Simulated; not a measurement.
# VO3Pb, PBE: a self-consistent calculation at fixed positions

Program: an electronic-structure code (development build), plane waves with its own PAW datasets. The cell is a known structure type with other elements put in, at an estimated volume. It was generated, and needn't be a real material.

## Input

Lengths are in Å, energies in eV and positions fractional. Keys for the starting density, mixing and convergence are left out.

```yaml
crystal:
  lattice:
    - [3.93462463, 0.0, 0.0]
    - [0.0, 3.93462463, 0.0]
    - [0.0, 0.0, 3.93462463]
  atoms:
    - { symbol: V, position: [0.0, 0.0, 0.0], spin: 1.0 }
    - { symbol: O, position: [0.5, 0.0, 0.0] }
    - { symbol: O, position: [0.0, 0.5, 0.0] }
    - { symbol: O, position: [0.0, 0.0, 0.5] }
    - { symbol: Pb, position: [0.5, 0.5, 0.5] }
kpoints:
  mp_grid: { grid: [5, 5, 5], shift: [0.5, 0.5, 0.5] }
magnetization:
  spin_polarized: true
scf:
  occupations: { method: fermi_dirac }
hamiltonian:
  pseudopotentials: { kind: paw }
  xc: pbe
basis:
  ecutwfc: 420
```

## Result

- Free energy: -16523.0118 eV per cell, -3304.6024 eV per atom (its zero depends on the PAW datasets)
- Energy extrapolated to zero smearing: -16522.9952 eV per cell
- Valence electrons: 45
- k-points at the start of the run: 10
- Spin: collinear, with every site's spin moment under 0.01 μB

Electrons near each atom are the smooth valence density's integral over a sphere (radii in Å: V 1.40, O 0.95, Pb 1.40). The spheres may overlap, only waves up to 11 Å⁻¹ are summed, and the values aren't ionic charges.

| Atom | Electrons |
|---|---|
| V 1 | 13.05 |
| O 2 | 5.66 |
| O 3 | 5.66 |
| O 4 | 5.66 |
| Pb 5 | 11.77 |

Long-wave Fourier components of the smooth valence density, as the integral over the cell of the density times exp(-iG·r), in electrons:

| h k l | d, Å | Re | Im |
|---|---|---|---|
| 0 0 1 | 3.935 | 5.41 | 0.00 |
| 0 1 0 | 3.935 | 5.41 | 0.00 |
| 1 0 0 | 3.935 | 5.41 | 0.00 |
| 0 1 1 | 2.782 | 10.3 | 0.00 |
| 0 1 -1 | 2.782 | 10.3 | 0.00 |
| 1 0 1 | 2.782 | 10.3 | 0.00 |
| 1 0 -1 | 2.782 | 10.3 | 0.00 |
| 1 1 0 | 2.782 | 10.3 | 0.00 |
| 1 -1 0 | 2.782 | 10.3 | 0.00 |
| 1 1 1 | 2.272 | -9.41 | 0.00 |
| 1 1 -1 | 2.272 | -9.41 | 0.00 |
| 1 -1 1 | 2.272 | -9.41 | 0.00 |
| 1 -1 -1 | 2.272 | -9.41 | 0.00 |
| 0 0 2 | 1.967 | 18.5 | 0.00 |

This state isn't known to be the ground state.
